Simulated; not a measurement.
# SeLu, r2SCAN: a self-consistent calculation at fixed positions

Program: an electronic-structure code (development build), plane waves with its own PAW datasets. The cell is a known structure type with other elements put in, at an estimated volume. It was generated, and needn't be a real material.

## Input

Lengths are in Å, energies in eV and positions fractional. Keys for the starting density, mixing and convergence are left out.

```yaml
crystal:
  lattice:
    - [0.0, 2.762856, 2.762856]
    - [2.762856, 0.0, 2.762856]
    - [2.762856, 2.762856, 0.0]
  atoms:
    - { symbol: Se, position: [0.5, 0.5, 0.5] }
    - { symbol: Lu, position: [0.0, 0.0, 0.0] }
kpoints:
  mp_grid: { grid: [6, 6, 6], shift: [0.0, 0.0, 0.0] }
magnetization:
  spin_polarized: false
scf:
  occupations: { method: fermi_dirac }
  lower_state_search: "off"
hamiltonian:
  pseudopotentials: { kind: paw }
  xc: r2scan
basis:
  ecutwfc: 500
```

## Result

- Free energy: -20225.3669 eV per cell, -10112.6834 eV per atom (its zero depends on the PAW datasets)
- Energy extrapolated to zero smearing: -20225.3575 eV per cell
- Valence electrons: 41
- k-points at the start of the run: 16
- Spin: not polarised

Electrons near each atom are the smooth valence density's integral over a sphere (radii in Å: Se 1.40, Lu 1.40). The spheres may overlap, only waves up to 11 Å⁻¹ are summed, and the values aren't ionic charges.

| Atom | Electrons |
|---|---|
| Se 1 | 15.38 |
| Lu 2 | 22.98 |

Long-wave Fourier components of the smooth valence density, as its integral over the cell times exp(-iG·r), in electrons:

| h k l | d, Å | Re | Im |
|---|---|---|---|
| 0 0 1 | 3.190 | 6.43 | 0.00 |
| 0 1 0 | 3.190 | 6.43 | 0.00 |
| 1 0 0 | 3.190 | 6.43 | 0.00 |
| 1 1 1 | 3.190 | 6.43 | 0.00 |
| 0 1 1 | 2.763 | 26.7 | 0.00 |
| 1 0 1 | 2.763 | 26.7 | 0.00 |
| 1 1 0 | 2.763 | 26.7 | 0.00 |
| 0 1 -1 | 1.954 | 19.9 | 0.00 |
| 1 0 -1 | 1.954 | 19.9 | 0.00 |
| 1 1 2 | 1.954 | 19.9 | 0.00 |
| 1 -1 0 | 1.954 | 19.9 | 0.00 |
| 1 2 1 | 1.954 | 19.9 | 0.00 |
| 2 1 1 | 1.954 | 19.9 | 0.00 |
| 0 1 2 | 1.666 | 3.77 | 0.00 |

This state isn't known to be the ground state.
